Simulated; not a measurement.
# Gd2P2Se6, PBE: a self-consistent calculation at fixed positions

Program: an electronic-structure code (development build), plane waves with its own PAW datasets. The cell is disordered. It was generated, and needn't be a real material.

## Input

Lengths are in Å, energies in eV and positions fractional. Keys for the starting density, mixing and convergence are left out.

```yaml
crystal:
  lattice:
    - [6.138394, 0.483109, -0.986677]
    - [1.070543, 7.619478, -0.945768]
    - [-0.61402, 0.709089, 6.575656]
  atoms:
    - { symbol: Gd, position: [0.702539, 0.219697, 0.042522] }
    - { symbol: Gd, position: [0.602159, 0.723559, 0.331894] }
    - { symbol: P, position: [0.217495, 0.384194, 0.291031] }
    - { symbol: P, position: [0.168404, 0.981715, 0.897208] }
    - { symbol: Se, position: [0.289437, 0.596143, 0.641659] }
    - { symbol: Se, position: [0.047137, 0.724184, 0.109868] }
    - { symbol: Se, position: [0.106609, 0.365346, 0.858928] }
    - { symbol: Se, position: [0.716426, 0.306191, 0.548454] }
    - { symbol: Se, position: [0.339556, 0.121405, 0.59697] }
    - { symbol: Se, position: [0.603361, 0.810054, 0.835402] }
kpoints:
  mp_grid: { grid: [3, 3, 3], shift: [0.5, 0.5, 0.5] }
magnetization:
  spin_polarized: false
scf:
  occupations: { method: fermi_dirac }
  lower_state_search: "off"
hamiltonian:
  pseudopotentials: { kind: paw }
  xc: pbe
basis:
  ecutwfc: 420
```

## Result

- Free energy: -52976.5330 eV per cell, -5297.6533 eV per atom (its zero depends on the PAW datasets)
- Energy extrapolated to zero smearing: -52975.5417 eV per cell
- Valence electrons: 142
- k-points at the start of the run: 14
- Spin: not polarised

Electrons near each atom are the smooth valence density's integral over a sphere (radii in Å: Gd 1.40, P 1.39, Se 1.40). The spheres may overlap, only waves up to 11 Å⁻¹ are summed, and the values aren't ionic charges.

| Atom | Electrons |
|---|---|
| Gd 1 | 15.65 |
| Gd 2 | 15.64 |
| P 3 | 3.97 |
| P 4 | 3.93 |
| Se 5 | 14.71 |
| Se 6 | 14.77 |
| Se 7 | 14.70 |
| Se 8 | 14.73 |
| Se 9 | 14.74 |
| Se 10 | 14.75 |

Long-wave Fourier components of the smooth valence density, as its integral over the cell times exp(-iG·r), in electrons:

| h k l | d, Å | Re | Im |
|---|---|---|---|
| 0 1 0 | 7.539 | -12.0 | -0.66 |
| 0 0 1 | 6.447 | 2.24 | 19.6 |
| 1 0 0 | 5.890 | -14.4 | -0.10 |
| 1 1 0 | 5.271 | -7.40 | 1.14 |
| 1 0 -1 | 4.983 | 5.64 | 14.0 |
| 0 1 1 | 4.970 | 20.6 | 6.22 |
| 0 1 -1 | 4.832 | -9.08 | 6.21 |
| 1 1 -1 | 4.535 | -10.5 | 24.5 |
| 1 -1 0 | 4.195 | -16.8 | 13.6 |
| 1 0 1 | 3.908 | 40.0 | 1.84 |
| 1 -1 -1 | 3.860 | 8.18 | 10.8 |
| 0 2 0 | 3.769 | -47.0 | -4.65 |
| 1 1 1 | 3.740 | 0.64 | 2.33 |
| 1 2 0 | 3.572 | -8.96 | -22.4 |

This state isn't known to be the ground state.
